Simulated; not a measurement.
# Se6Tl6Si2, r2SCAN: a self-consistent calculation at fixed positions

Program: an electronic-structure code (development build), plane waves with its own PAW datasets. The cell is a known structure type with other elements put in, at an estimated volume. It was generated, and needn't be a real material.

## Input

Lengths are in Å, energies in eV and positions fractional. Keys for the starting density, mixing and convergence are left out.

```yaml
crystal:
  lattice:
    - [5.597719, 0.0, 0.0]
    - [0.0, 10.191341, 0.0]
    - [-0.913315, 0.0, 6.854073]
  atoms:
    - { symbol: Se, position: [0.6911, 0.25, 0.4512] }
    - { symbol: Se, position: [0.3089, 0.75, 0.5488] }
    - { symbol: Se, position: [0.2496, 0.0821, 0.1689] }
    - { symbol: Se, position: [0.7504, 0.5821, 0.8311] }
    - { symbol: Se, position: [0.7504, 0.9179, 0.8311] }
    - { symbol: Se, position: [0.2496, 0.4179, 0.1689] }
    - { symbol: Tl, position: [0.7322, 0.5582, 0.3327] }
    - { symbol: Tl, position: [0.2678, 0.0582, 0.6673] }
    - { symbol: Tl, position: [0.2678, 0.4418, 0.6673] }
    - { symbol: Tl, position: [0.7322, 0.9418, 0.3327] }
    - { symbol: Tl, position: [0.8088, 0.25, 0.981] }
    - { symbol: Tl, position: [0.1912, 0.75, 0.019] }
    - { symbol: Si, position: [0.399, 0.25, 0.254] }
    - { symbol: Si, position: [0.601, 0.75, 0.746] }
kpoints:
  mp_grid: { grid: [3, 2, 3], shift: [0.5, 0.0, 0.5] }
magnetization:
  spin_polarized: false
scf:
  occupations: { method: fermi_dirac }
  lower_state_search: "off"
hamiltonian:
  pseudopotentials: { kind: paw }
  xc: r2scan
basis:
  ecutwfc: 500
```

## Result

- Free energy: -102899.1786 eV per cell, -7349.9413 eV per atom (its zero depends on the PAW datasets)
- Energy extrapolated to zero smearing: -102899.0883 eV per cell
- Valence electrons: 182
- k-points at the start of the run: 10
- Spin: not polarised

Electrons near each atom are the smooth valence density's integral over a sphere (radii in Å: Se 1.40, Tl 1.40, Si 1.40). The spheres may overlap, only waves up to 11 Å⁻¹ are summed, and the values aren't ionic charges.

| Atom | Electrons |
|---|---|
| Se 1 | 15.32 |
| Se 2 | 15.32 |
| Se 3 | 15.36 |
| Se 4 | 15.36 |
| Se 5 | 15.36 |
| Se 6 | 15.36 |
| Tl 7 | 11.16 |
| Tl 8 | 11.16 |
| Tl 9 | 11.16 |
| Tl 10 | 11.16 |
| Tl 11 | 11.19 |
| Tl 12 | 11.19 |
| Si 13 | 5.03 |
| Si 14 | 5.03 |

Long-wave Fourier components of the smooth valence density, as its integral over the cell times exp(-iG·r), in electrons:

| h k l | d, Å | Re | Im |
|---|---|---|---|
| 0 0 1 | 6.854 | 0.46 | 0.00 |
| 0 1 1 | 5.688 | -22.9 | 0.00 |
| 0 1 -1 | 5.688 | 22.9 | 0.00 |
| 1 0 0 | 5.549 | -11.6 | 0.00 |
| 0 2 0 | 5.096 | 5.54 | 0.00 |
| 1 1 0 | 4.873 | 0.03 | 0.00 |
| 1 -1 0 | 4.873 | -0.03 | 0.00 |
| 1 0 -1 | 4.622 | 29.3 | 0.00 |
| 1 1 -1 | 4.209 | -17.8 | 0.00 |
| 1 -1 -1 | 4.209 | 17.8 | 0.00 |
| 0 2 1 | 4.089 | 6.29 | 0.00 |
| 0 2 -1 | 4.089 | 6.29 | 0.00 |
| 1 0 1 | 4.058 | 6.37 | 0.00 |
| 1 1 1 | 3.771 | -7.37 | 0.00 |

This state isn't known to be the ground state.
